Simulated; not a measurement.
# Al3Er2Ga2, PBE: a self-consistent calculation at fixed positions

Program: an electronic-structure code (development build), plane waves with its own PAW datasets. The cell is a slab in vacuum. It was generated, and needn't be a real material.

## Input

Lengths are in Å, energies in eV and positions fractional. Keys for the starting density, mixing and convergence are left out.

```yaml
crystal:
  lattice:
    - [5.538046, 0.0, 0.0]
    - [-1.564742, -4.017541, 0.0]
    - [0.0, 0.0, 14.519642]
  atoms:
    - { symbol: Al, position: [0.648719, 0.299051, 0.094406] }
    - { symbol: Al, position: [0.458313, 0.746358, 0.231284] }
    - { symbol: Er, position: [0.238411, 0.626229, 0.00142] }
    - { symbol: Er, position: [0.869001, 0.471254, 0.303813] }
    - { symbol: Ga, position: [0.297832, 0.172952, 0.323365] }
    - { symbol: Ga, position: [0.998083, 0.012098, 0.446679] }
    - { symbol: Al, position: [0.076415, 0.07385, 0.155087] }
kpoints:
  mp_grid: { grid: [4, 5, 1], shift: [0.5, 0.0, 0.0] }
magnetization:
  spin_polarized: false
scf:
  occupations: { method: fermi_dirac }
  lower_state_search: "off"
hamiltonian:
  pseudopotentials: { kind: paw }
  xc: pbe
basis:
  ecutwfc: 420
```

## Result

- Free energy: -33349.4569 eV per cell, -4764.2081 eV per atom (its zero depends on the PAW datasets)
- Energy extrapolated to zero smearing: -33348.8552 eV per cell
- Valence electrons: 79
- k-points at the start of the run: 10
- Spin: not polarised

Electrons near each atom are the smooth valence density's integral over a sphere (radii in Å: Al 1.40, Er 1.40, Ga 1.40). The spheres may overlap, only waves up to 11 Å⁻¹ are summed, and the values aren't ionic charges.

| Atom | Electrons |
|---|---|
| Al 1 | 1.80 |
| Al 2 | 1.95 |
| Er 3 | 19.91 |
| Er 4 | 20.02 |
| Ga 5 | 12.18 |
| Ga 6 | 11.79 |
| Al 7 | 1.88 |

Long-wave Fourier components of the smooth valence density, as its integral over the cell times exp(-iG·r), in electrons:

| h k l | d, Å | Re | Im |
|---|---|---|---|
| 0 0 1 | 14.520 | 0.82 | -42.9 |
| 0 0 2 | 7.260 | 4.39 | 24.3 |
| 1 0 0 | 5.160 | 20.7 | -15.2 |
| 1 0 1 | 4.862 | -9.36 | -28.8 |
| 1 0 -1 | 4.862 | -14.5 | -5.77 |
| 0 0 3 | 4.840 | 36.4 | 1.35 |
| 1 0 2 | 4.206 | 2.61 | -8.69 |
| 1 0 -2 | 4.206 | 2.73 | -31.2 |
| 0 1 0 | 4.018 | -12.7 | -1.49 |
| 1 -1 0 | 3.938 | -8.52 | -5.44 |
| 0 1 1 | 3.872 | -28.6 | 23.9 |
| 0 1 -1 | 3.872 | -6.66 | 9.10 |
| 1 -1 1 | 3.800 | -35.6 | 18.3 |
| 1 -1 -1 | 3.800 | -5.98 | 13.1 |

This state isn't known to be the ground state.
